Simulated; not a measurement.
# F6K2Ir, PBE +U: a self-consistent calculation at fixed positions

Program: an electronic-structure code (development build), plane waves with its own PAW datasets. The cell is disordered. It was generated, and needn't be a real material.

## Input

Lengths are in Å, energies in eV and positions fractional. Keys for the starting density, mixing and convergence are left out.

```yaml
crystal:
  lattice:
    - [5.51906, 0.463, 0.185005]
    - [-0.434159, 4.589275, 0.770356]
    - [-0.12899, 0.246147, 5.457725]
  atoms:
    - { symbol: F, position: [0.847633, 0.302748, 0.606773] }
    - { symbol: F, position: [0.71012, 0.974102, 0.654163] }
    - { symbol: F, position: [0.475223, 0.805022, 0.548684] }
    - { symbol: F, position: [0.646372, 0.547347, 0.467413] }
    - { symbol: F, position: [0.754155, 0.011309, 0.340852] }
    - { symbol: F, position: [0.99336, 0.000986, 0.103515] }
    - { symbol: K, position: [0.300534, 0.229345, 0.73711] }
    - { symbol: K, position: [0.79739, 0.519718, 0.014869] }
    - { symbol: Ir, position: [0.296587, 0.696162, 0.218451], spin: 1.0 }
kpoints:
  mp_grid: { grid: [3, 4, 4], shift: [0.5, 0.5, 0.5] }
magnetization:
  spin_polarized: true
scf:
  occupations: { method: gaussian, width: 0.0168 }
  lower_state_search: "off"
hamiltonian:
  pseudopotentials: { kind: paw }
  xc: pbe
  hubbard:
    projectors: all-electron-ortho-atomic
    sites: [{ l: d, u: 3.72, j: 0.69, site: 8 }]
basis:
  ecutwfc: 420
```

## Result

- Free energy: -19843.2280 eV per cell, -2204.8031 eV per atom (its zero depends on the PAW datasets)
- Energy extrapolated to zero smearing: -19843.2280 eV per cell
- Valence electrons: 77
- k-points at the start of the run: 24
- Spin: collinear
- Total spin moment of the cell: about 1.0 μB

Electrons near each atom are the smooth valence density's integral over a sphere (radii in Å: F 0.96, K 1.40, Ir 1.40). The spheres may overlap, only waves up to 11 Å⁻¹ are summed, and the values aren't ionic charges. The spin moments are the program's own, from other spheres that don't overlap.

| Atom | Electrons | Spin moment, μB |
|---|---|---|
| F 1 | 6.65 | -0.06 |
| F 2 | 6.63 | -0.61 |
| F 3 | 6.71 | 0.15 |
| F 4 | 6.64 | 0.39 |
| F 5 | 6.58 | -0.54 |
| F 6 | 6.64 | -0.11 |
| K 7 | 7.88 | 0.01 |
| K 8 | 7.90 | 0.00 |
| Ir 9 | 15.48 | 1.16 |

Eigenvalues of the Hubbard occupation matrices (spin up; spin down):

- Ir 9 5d: 0.83 0.97 0.99 0.99 0.99; 0.04 0.15 0.94 0.99 0.99

Long-wave Fourier components of the smooth valence density, as the integral over the cell of the density times exp(-iG·r), in electrons:

| h k l | d, Å | Re | Im |
|---|---|---|---|
| 1 0 0 | 5.541 | -5.68 | 8.99 |
| 0 0 1 | 5.341 | -10.2 | -6.80 |
| 0 1 0 | 4.568 | 2.75 | 8.93 |
| 0 1 1 | 3.902 | 14.9 | 2.53 |
| 1 0 1 | 3.874 | 6.92 | -12.4 |
| 1 0 -1 | 3.817 | 19.5 | -7.28 |
| 1 -1 0 | 3.539 | -3.52 | 13.7 |
| 1 1 0 | 3.511 | 11.8 | -8.29 |
| 1 1 1 | 3.197 | 5.43 | -16.5 |
| 1 -1 -1 | 3.184 | -0.75 | -16.8 |
| 0 1 -1 | 3.158 | -18.5 | -1.20 |
| 2 0 0 | 2.770 | -18.0 | 10.4 |
| 1 -1 1 | 2.761 | 8.43 | -7.67 |
| 1 1 -1 | 2.727 | -0.82 | 20.4 |

This state isn't known to be the ground state.
